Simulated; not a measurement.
# Ba2CaNiO6, a composed functional: a self-consistent calculation at fixed positions

Program: an electronic-structure code (development build), plane waves with its own PAW datasets. The cell is a known structure type with other elements put in, then strained and with its atoms displaced. It was generated, and needn't be a real material.

## Input

Lengths are in Å, energies in eV and positions fractional. Keys for the starting density, mixing and convergence are left out.

```yaml
crystal:
  lattice:
    - [0.111908, 5.769294, 0.036124]
    - [5.798904, 0.111908, 0.033198]
    - [2.931918, 2.915043, -4.11601]
  atoms:
    - { symbol: Ba, position: [0.748856, 0.270084, 0.489029] }
    - { symbol: Ba, position: [0.26895, 0.737799, 0.47801] }
    - { symbol: Ca, position: [0.0028, 0.006244, 0.980484] }
    - { symbol: Ni, position: [0.492227, 0.498729, 0.994925] }
    - { symbol: O, position: [0.254282, 0.247325, 0.48082] }
    - { symbol: O, position: [0.720919, 0.71008, 0.528255] }
    - { symbol: O, position: [0.271437, 0.253442, 0.995095] }
    - { symbol: O, position: [0.266872, 0.70031, 0.988299] }
    - { symbol: O, position: [0.723394, 0.775812, 0.979501] }
    - { symbol: O, position: [0.726688, 0.282163, 0.000238] }
kpoints:
  mp_grid: { grid: [4, 4, 4], shift: [0.5, 0.0, 0.0] }
magnetization:
  spin_polarized: false
scf:
  occupations: { method: fermi_dirac }
  lower_state_search: "off"
hamiltonian:
  pseudopotentials: { kind: paw }
  xc: { exchange: r2scan, correlation: pbesol }
total_charge: 1
basis:
  ecutwfc: 500
```

## Result

- Free energy: -23055.7416 eV per cell, -2305.5742 eV per atom (its zero depends on the PAW datasets)
- Energy extrapolated to zero smearing: -23055.5111 eV per cell
- Valence electrons: 83
- k-points at the start of the run: 32
- Spin: not polarised

Electrons near each atom are the smooth valence density's integral over a sphere (radii in Å: Ba 1.40, Ca 1.40, Ni 1.38, O 0.95). The spheres may overlap, only waves up to 11 Å⁻¹ are summed, and the values aren't ionic charges.

| Atom | Electrons |
|---|---|
| Ba 1 | 7.33 |
| Ba 2 | 7.33 |
| Ca 3 | 8.94 |
| Ni 4 | 18.79 |
| O 5 | 5.56 |
| O 6 | 5.54 |
| O 7 | 5.54 |
| O 8 | 5.61 |
| O 9 | 5.54 |
| O 10 | 5.57 |

Long-wave Fourier components of the smooth valence density, as its integral over the cell times exp(-iG·r), in electrons:

| h k l | d, Å | Re | Im |
|---|---|---|---|
| 0 1 0 | 4.777 | -12.5 | -0.80 |
| 1 0 0 | 4.763 | -12.9 | -0.97 |
| 0 1 1 | 4.727 | -9.60 | -0.16 |
| 1 0 1 | 4.709 | -11.2 | -0.69 |
| 1 1 1 | 4.169 | 21.2 | 4.55 |
| 0 0 1 | 4.150 | 21.6 | 1.73 |
| 1 -1 0 | 4.011 | 22.3 | 1.93 |
| 1 1 0 | 2.966 | 16.9 | -0.60 |
| 1 1 2 | 2.917 | 16.0 | 2.61 |
| 0 2 1 | 2.898 | 17.2 | 3.09 |
| 1 -1 -1 | 2.885 | 16.7 | -0.22 |
| 1 -1 1 | 2.883 | 16.2 | 4.49 |
| 2 0 1 | 2.883 | 16.7 | 1.65 |
| 1 2 1 | 2.519 | -10.6 | -2.06 |

This state isn't known to be the ground state.
